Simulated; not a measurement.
# Be3Te3, PBE: a self-consistent calculation at fixed positions

Program: an electronic-structure code (development build), plane waves with its own PAW datasets. The cell is a slab in vacuum. It was generated, and needn't be a real material.

## Input

Lengths are in Å, energies in eV and positions fractional. Keys for the starting density, mixing and convergence are left out.

```yaml
crystal:
  lattice:
    - [3.856458, 0.0, 0.0]
    - [1.873907, -3.251361, 0.0]
    - [0.0, 0.0, 26.82020806]
  atoms:
    - { symbol: Be, position: [0.307022, 0.312564, 0.4250802] }
    - { symbol: Be, position: [0.692601, 0.57231, 0.54520251] }
    - { symbol: Be, position: [0.102765, 0.897288, 0.65941708] }
    - { symbol: Te, position: [0.274872, 0.29199, 0.34058292] }
    - { symbol: Te, position: [0.651433, 0.599189, 0.46010372] }
    - { symbol: Te, position: [0.033638, 0.903415, 0.57272417] }
kpoints:
  mp_grid: { grid: [5, 6, 1], shift: [0.5, 0.0, 0.0] }
magnetization:
  spin_polarized: false
scf:
  occupations: { method: fermi_dirac }
hamiltonian:
  pseudopotentials: { kind: paw }
  xc: pbe
basis:
  ecutwfc: 420
```

## Result

- Free energy: -21215.7352 eV per cell, -3535.9559 eV per atom (its zero depends on the PAW datasets)
- Energy extrapolated to zero smearing: -21215.6949 eV per cell
- Valence electrons: 54
- k-points at the start of the run: 16
- Spin: not polarised

Electrons near each atom are the smooth valence density's integral over a sphere (radii in Å: Be 1.31, Te 1.40). The spheres may overlap, only waves up to 11 Å⁻¹ are summed, and the values aren't ionic charges.

| Atom | Electrons |
|---|---|
| Be 1 | 2.21 |
| Be 2 | 2.36 |
| Be 3 | 1.25 |
| Te 4 | 13.96 |
| Te 5 | 14.36 |
| Te 6 | 14.40 |

Long-wave Fourier components of the smooth valence density, as its integral over the cell times exp(-iG·r), in electrons:

| h k l | d, Å | Re | Im |
|---|---|---|---|
| 0 0 1 | 26.820 | -42.9 | -9.00 |
| 0 0 2 | 13.410 | 18.4 | 8.11 |
| 0 0 3 | 8.940 | 1.15 | 2.17 |
| 0 0 4 | 6.705 | -5.87 | -11.3 |
| 0 0 5 | 5.364 | 1.08 | 9.26 |
| 0 0 6 | 4.470 | 0.94 | 3.65 |
| 0 0 7 | 3.832 | 5.68 | -17.7 |
| 0 0 8 | 3.353 | -16.0 | 22.9 |
| 1 0 0 | 3.341 | 2.38 | -4.17 |
| 1 0 1 | 3.316 | -7.79 | 6.98 |
| 1 0 -1 | 3.316 | 3.57 | -8.22 |
| 1 1 0 | 3.293 | 0.03 | -2.41 |
| 1 1 1 | 3.268 | -3.46 | 16.9 |
| 1 1 -1 | 3.268 | -2.81 | -8.11 |

This state isn't known to be the ground state.
